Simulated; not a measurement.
# NbMn, r2SCAN: a self-consistent calculation at fixed positions

Program: an electronic-structure code (development build), plane waves with its own PAW datasets. The cell is a known structure type with other elements put in, then strained and with its atoms displaced. It was generated, and needn't be a real material.

## Input

Lengths are in Å, energies in eV and positions fractional. Keys for the starting density, mixing and convergence are left out.

```yaml
crystal:
  lattice:
    - [3.233594, -0.041835, -0.01445]
    - [-0.041835, 3.25232, -0.003843]
    - [-0.01445, -0.003843, 3.252766]
  atoms:
    - { symbol: Nb, position: [0.439858, 0.518939, 0.494117] }
    - { symbol: Mn, position: [0.071883, 0.026993, 0.979912] }
kpoints:
  mp_grid: { grid: [6, 6, 6], shift: [0.0, 0.0, 0.5] }
magnetization:
  spin_polarized: false
scf:
  occupations: { method: fermi_dirac }
  lower_state_search: "off"
hamiltonian:
  pseudopotentials: { kind: paw }
  xc: r2scan
basis:
  ecutwfc: 500
```

## Result

- Free energy: -8466.7155 eV per cell, -4233.3578 eV per atom (its zero depends on the PAW datasets)
- Energy extrapolated to zero smearing: -8466.7014 eV per cell
- Valence electrons: 28
- k-points at the start of the run: 108
- Spin: not polarised

Electrons near each atom are the smooth valence density's integral over a sphere (radii in Å: Nb 1.40, Mn 1.40). The spheres may overlap, only waves up to 11 Å⁻¹ are summed, and the values aren't ionic charges.

| Atom | Electrons |
|---|---|
| Nb 1 | 11.26 |
| Mn 2 | 14.62 |

Long-wave Fourier components of the smooth valence density, as its integral over the cell times exp(-iG·r), in electrons:

| h k l | d, Å | Re | Im |
|---|---|---|---|
| 0 0 1 | 3.253 | 3.53 | 1.12 |
| 0 1 0 | 3.252 | 3.51 | -0.99 |
| 1 0 0 | 3.233 | 3.01 | -7.54 |
| 1 -1 0 | 2.323 | 12.4 | -0.13 |
| 1 0 -1 | 2.303 | 11.5 | -3.09 |
| 0 1 -1 | 2.303 | 12.7 | -3.20 |
| 0 1 1 | 2.297 | 13.1 | -0.75 |
| 1 0 1 | 2.283 | 12.2 | -0.84 |
| 1 1 0 | 2.264 | 11.2 | -3.72 |
| 1 -1 -1 | 1.894 | 3.42 | -4.24 |
| 1 -1 1 | 1.886 | 4.03 | -2.75 |
| 1 1 -1 | 1.865 | 1.89 | -5.36 |
| 1 1 1 | 1.851 | 2.95 | -4.14 |
| 0 0 2 | 1.626 | 7.86 | 1.61 |

This state isn't known to be the ground state.
